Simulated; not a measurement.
# O6Ba2MoCo, r2SCAN +U: a self-consistent calculation at fixed positions

Program: an electronic-structure code (development build), plane waves with its own PAW datasets. The cell is a slab in vacuum. It was generated, and needn't be a real material.

## Input

Lengths are in Å, energies in eV and positions fractional. Keys for the starting density, mixing and convergence are left out.

```yaml
crystal:
  lattice:
    - [5.532558, 0.0, 0.0]
    - [2.877271, -5.064529, 0.0]
    - [0.0, 0.0, 12.80341]
  atoms:
    - { symbol: O, position: [0.830895, 0.416609, 0.146565], spin: 0.0 }
    - { symbol: O, position: [0.500167, 0.578141, 0.319275], spin: 0.0 }
    - { symbol: O, position: [0.497052, 0.055263, 0.313174], spin: 0.0 }
    - { symbol: O, position: [0.846598, 0.885274, 0.143475], spin: 0.0 }
    - { symbol: O, position: [0.380311, 0.881341, 0.138728], spin: 0.0 }
    - { symbol: O, position: [0.986407, 0.577191, 0.316946], spin: 0.0 }
    - { symbol: Ba, position: [0.370751, 0.378807, 0.140001], spin: 0.0 }
    - { symbol: Ba, position: [0.983816, 0.074507, 0.323079], spin: 0.0 }
    - { symbol: Mo, position: [0.669013, 0.729699, 0.223167], spin: 2.0 }
    - { symbol: Co, position: [0.0328, 0.051011, 0.04846], spin: 3.0 }
kpoints:
  mp_grid: { grid: [4, 4, 1], shift: [0.5, 0.5, 0.0] }
magnetization:
  spin_polarized: true
scf:
  occupations: { method: fermi_dirac }
hamiltonian:
  pseudopotentials: { kind: paw }
  xc: r2scan
  hubbard:
    projectors: all-electron-ortho-atomic
    sites: [{ species: Co, l: d, u_eff: 1.38 }]
basis:
  ecutwfc: 500
```

## Result

- Free energy: -25441.8311 eV per cell, -2544.1831 eV per atom (its zero depends on the PAW datasets)
- Energy extrapolated to zero smearing: -25441.7760 eV per cell
- Valence electrons: 87
- k-points at the start of the run: 8
- Spin: collinear
- Total spin moment of the cell: about 3.0 μB

Electrons near each atom are the smooth valence density's integral over a sphere (radii in Å: O 0.95, Ba 1.40, Mo 1.40, Co 1.39). The spheres may overlap, only waves up to 11 Å⁻¹ are summed, and the values aren't ionic charges. The spin moments are the program's own, from other spheres that don't overlap.

| Atom | Electrons | Spin moment, μB |
|---|---|---|
| O 1 | 5.76 | 0.05 |
| O 2 | 5.59 | -0.17 |
| O 3 | 5.62 | -0.04 |
| O 4 | 5.73 | 0.06 |
| O 5 | 5.85 | 0.06 |
| O 6 | 5.60 | -0.20 |
| Ba 7 | 7.37 | 0.00 |
| Ba 8 | 7.34 | 0.00 |
| Mo 9 | 13.92 | 0.04 |
| Co 10 | 15.95 | 2.52 |

Eigenvalues of the Hubbard occupation matrices (spin up; spin down):

- Co 10 3d: 0.99 0.99 1.00 1.00 1.00; 0.06 0.10 0.13 0.99 0.99

Long-wave Fourier components of the smooth valence density, as its integral over the cell times exp(-iG·r), in electrons:

| h k l | d, Å | Re | Im |
|---|---|---|---|
| 0 0 1 | 12.803 | 23.6 | -64.1 |
| 0 0 2 | 6.402 | -19.9 | -18.1 |
| 0 1 0 | 5.064 | 12.6 | 6.64 |
| 1 1 0 | 4.900 | 3.53 | -13.8 |
| 1 0 0 | 4.810 | 7.29 | 8.29 |
| 0 1 1 | 4.710 | 21.6 | -5.32 |
| 0 1 -1 | 4.710 | 2.73 | 0.23 |
| 1 1 1 | 4.576 | 1.19 | -2.10 |
| 1 1 -1 | 4.576 | 18.0 | -12.3 |
| 1 0 1 | 4.503 | 20.6 | 0.99 |
| 1 0 -1 | 4.503 | 0.97 | -3.12 |
| 0 0 3 | 4.268 | 5.40 | -6.39 |
| 0 1 2 | 3.972 | 12.8 | -19.3 |
| 0 1 -2 | 3.972 | 11.2 | -6.28 |

This state isn't known to be the ground state.
